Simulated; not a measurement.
# Mg, PBE: a self-consistent calculation at fixed positions

Program: an electronic-structure code (development build), plane waves with its own PAW datasets. The system is an isolated atom, molecule or cluster in a periodic box.

## Input

Lengths are in Å, energies in eV and positions fractional. Keys for the starting density, mixing and convergence are left out.

```yaml
crystal:
  lattice:
    - [5.822496, 0.0, 0.0]
    - [0.0, 6.237306, 0.0]
    - [0.0, 0.0, 6.023469]
  atoms:
    - { symbol: Mg, position: [0.711249, 0.835253, 0.927834] }
kpoints:
  mp_grid: { grid: [1, 1, 1], shift: [0.0, 0.0, 0.0] }
magnetization:
  spin_polarized: false
scf:
  occupations: { method: fermi_dirac }
  lower_state_search: "off"
hamiltonian:
  pseudopotentials: { kind: paw }
  xc: pbe
basis:
  ecutwfc: 420
```

## Result

- Free energy: -1922.9695 eV per cell, -1922.9695 eV per atom (its zero depends on the PAW datasets)
- Energy extrapolated to zero smearing: -1922.9695 eV per cell
- Valence electrons: 10
- k-points at the start of the run: 1
- Spin: not polarised

Electrons near each atom are the smooth valence density's integral over a sphere (radii in Å: Mg 1.40). The spheres may overlap, only waves up to 11 Å⁻¹ are summed, and the values aren't ionic charges.

| Atom | Electrons |
|---|---|
| Mg 1 | 8.62 |

Long-wave Fourier components of the smooth valence density, as its integral over the cell times exp(-iG·r), in electrons:

| h k l | d, Å | Re | Im |
|---|---|---|---|
| 0 1 0 | 6.237 | 4.50 | 7.58 |
| 0 0 1 | 6.024 | 7.85 | 3.83 |
| 1 0 0 | 5.822 | -2.09 | 8.40 |
| 0 1 1 | 4.333 | 0.66 | 8.01 |
| 0 1 -1 | 4.333 | 6.72 | 4.42 |
| 1 1 0 | 4.256 | -7.65 | 2.30 |
| 1 -1 0 | 4.256 | 5.68 | 5.61 |
| 1 0 1 | 4.186 | -5.09 | 6.09 |
| 1 0 -1 | 4.186 | 1.65 | 7.76 |
| 1 1 1 | 3.476 | -7.37 | -1.20 |
| 1 1 -1 | 3.476 | -5.49 | 5.07 |
| 1 -1 1 | 3.476 | 2.48 | 7.05 |
| 1 -1 -1 | 3.476 | 7.08 | 2.39 |
| 0 2 0 | 3.119 | -3.46 | 6.34 |

This state isn't known to be the ground state.
